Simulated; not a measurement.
# Ir4B4Cu3, PBE: a self-consistent calculation at fixed positions

Program: an electronic-structure code (development build), plane waves with its own PAW datasets. The cell is a crystal's, with a point defect. It was generated, and needn't be a real material.

## Input

Lengths are in Å, energies in eV and positions fractional. Keys for the starting density, mixing and convergence are left out.

```yaml
crystal:
  lattice:
    - [0.061451, 4.299143, 3.228289]
    - [-0.125127, -4.235645, 3.142802]
    - [5.182911, 0.07474, -3.234474]
  atoms:
    - { symbol: Ir, position: [0.666751, 0.620325, 0.251948] }
    - { symbol: Ir, position: [0.339929, 0.373219, 0.722467] }
    - { symbol: Ir, position: [0.108831, 0.607557, 0.191521] }
    - { symbol: Ir, position: [0.347265, 0.908369, 0.748946] }
    - { symbol: B, position: [0.683891, 0.294162, 0.964966] }
    - { symbol: B, position: [0.357868, 0.746675, 0.024901] }
    - { symbol: B, position: [0.492994, 0.616466, 0.562828] }
    - { symbol: B, position: [0.057072, 0.978109, 0.476484] }
    - { symbol: Cu, position: [0.863002, 0.560052, 0.724149] }
    - { symbol: Cu, position: [0.826819, 0.132702, 0.29408] }
    - { symbol: Cu, position: [0.302426, 0.136857, 0.247115] }
kpoints:
  mp_grid: { grid: [4, 4, 4], shift: [0.5, 0.5, 0.5] }
magnetization:
  spin_polarized: false
scf:
  occupations: { method: fermi_dirac }
  lower_state_search: "off"
hamiltonian:
  pseudopotentials: { kind: paw }
  xc: pbe
basis:
  ecutwfc: 420
```

## Result

- Free energy: -68239.9382 eV per cell, -6203.6307 eV per atom (its zero depends on the PAW datasets)
- Energy extrapolated to zero smearing: -68239.8908 eV per cell
- Valence electrons: 137
- k-points at the start of the run: 32
- Spin: not polarised

Electrons near each atom are the smooth valence density's integral over a sphere (radii in Å: Ir 1.40, B 1.15, Cu 1.40). The spheres may overlap, only waves up to 11 Å⁻¹ are summed, and the values aren't ionic charges.

| Atom | Electrons |
|---|---|
| Ir 1 | 16.43 |
| Ir 2 | 16.68 |
| Ir 3 | 16.33 |
| Ir 4 | 16.56 |
| B 5 | 3.43 |
| B 6 | 3.28 |
| B 7 | 3.09 |
| B 8 | 3.68 |
| Cu 9 | 18.59 |
| Cu 10 | 18.79 |
| Cu 11 | 18.70 |

Long-wave Fourier components of the smooth valence density, as its integral over the cell times exp(-iG·r), in electrons:

| h k l | d, Å | Re | Im |
|---|---|---|---|
| 0 0 1 | 5.147 | -4.68 | -15.3 |
| 1 0 0 | 4.626 | -0.14 | -7.92 |
| 0 1 -1 | 4.612 | 7.59 | 21.9 |
| 1 0 -1 | 4.591 | -11.8 | 3.58 |
| 0 1 0 | 4.464 | -11.4 | -2.03 |
| 1 -1 0 | 4.264 | -2.47 | -19.5 |
| 1 -1 1 | 3.355 | 4.98 | -9.69 |
| 1 -1 -1 | 3.216 | -21.2 | 4.89 |
| 1 1 -1 | 3.185 | -7.12 | 13.6 |
| 0 1 -2 | 2.895 | -3.96 | -11.1 |
| 1 0 1 | 2.869 | 4.72 | -11.5 |
| 1 0 -2 | 2.844 | 10.1 | 4.83 |
| 0 1 1 | 2.786 | -14.9 | -12.8 |
| 1 1 -2 | 2.733 | 18.3 | -3.26 |

This state isn't known to be the ground state.
